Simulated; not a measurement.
# FeSnAg2S4, r2SCAN: a self-consistent calculation at fixed positions

Program: an electronic-structure code (development build), plane waves with its own PAW datasets. The cell matches entry 1008963 of the Crystallography Open Database, at 1.024 times its volume per atom.

## Input

Lengths are in Å, energies in eV and positions fractional. Keys for the starting density, mixing and convergence are left out.

```yaml
crystal:
  lattice:
    - [0.0, 5.784635, 0.0]
    - [5.784635, 0.0, 0.0]
    - [2.892317, 2.892317, -5.522613]
  atoms:
    - { symbol: Fe, position: [0.0, 0.0, 0.0] }
    - { symbol: Sn, position: [0.5, 0.5, 0.0] }
    - { symbol: Ag, position: [0.25, 0.75, 0.5] }
    - { symbol: Ag, position: [0.75, 0.25, 0.5] }
    - { symbol: S, position: [0.377, 0.377, 0.736] }
    - { symbol: S, position: [0.623, 0.113, 0.264] }
    - { symbol: S, position: [0.887, 0.887, 0.736] }
    - { symbol: S, position: [0.113, 0.623, 0.264] }
kpoints:
  mp_grid: { grid: [4, 4, 3], shift: [0.5, 0.5, 0.5] }
magnetization:
  spin_polarized: false
scf:
  occupations: { method: fermi_dirac }
  lower_state_search: "off"
hamiltonian:
  pseudopotentials: { kind: paw }
  xc: r2scan
basis:
  ecutwfc: 500
```

## Result

- Free energy: -29355.2974 eV per cell, -3669.4122 eV per atom (its zero depends on the PAW datasets)
- Energy extrapolated to zero smearing: -29355.1650 eV per cell
- Valence electrons: 92
- k-points at the start of the run: 16
- Spin: not polarised

Electrons near each atom are the smooth valence density's integral over a sphere (radii in Å: Fe 1.40, Sn 1.40, Ag 1.40, S 1.32). The spheres may overlap, only waves up to 11 Å⁻¹ are summed, and the values aren't ionic charges.

| Atom | Electrons |
|---|---|
| Fe 1 | 15.18 |
| Sn 2 | 12.15 |
| Ag 3 | 18.24 |
| Ag 4 | 18.24 |
| S 5 | 5.37 |
| S 6 | 5.37 |
| S 7 | 5.37 |
| S 8 | 5.37 |

Long-wave Fourier components of the smooth valence density, as its integral over the cell times exp(-iG·r), in electrons:

| h k l | d, Å | Re | Im |
|---|---|---|---|
| 0 0 1 | 5.523 | -9.20 | 0.00 |
| 0 1 0 | 5.124 | 3.26 | 0.00 |
| 0 1 1 | 5.124 | 3.26 | 0.00 |
| 1 0 0 | 5.124 | 3.26 | 0.00 |
| 1 0 1 | 5.124 | 3.26 | 0.00 |
| 1 1 1 | 4.090 | -7.10 | 0.00 |
| 1 -1 0 | 4.090 | -7.10 | 0.00 |
| 1 -1 1 | 3.287 | 47.4 | 12.0 |
| 1 1 0 | 3.287 | 47.4 | 12.0 |
| 1 1 2 | 3.287 | 47.4 | -12.0 |
| 1 -1 -1 | 3.287 | 47.4 | -12.0 |
| 0 1 2 | 3.106 | 3.04 | 0.00 |
| 0 1 -1 | 3.106 | 3.04 | 0.00 |
| 1 0 2 | 3.106 | 3.04 | 0.00 |

This state isn't known to be the ground state.
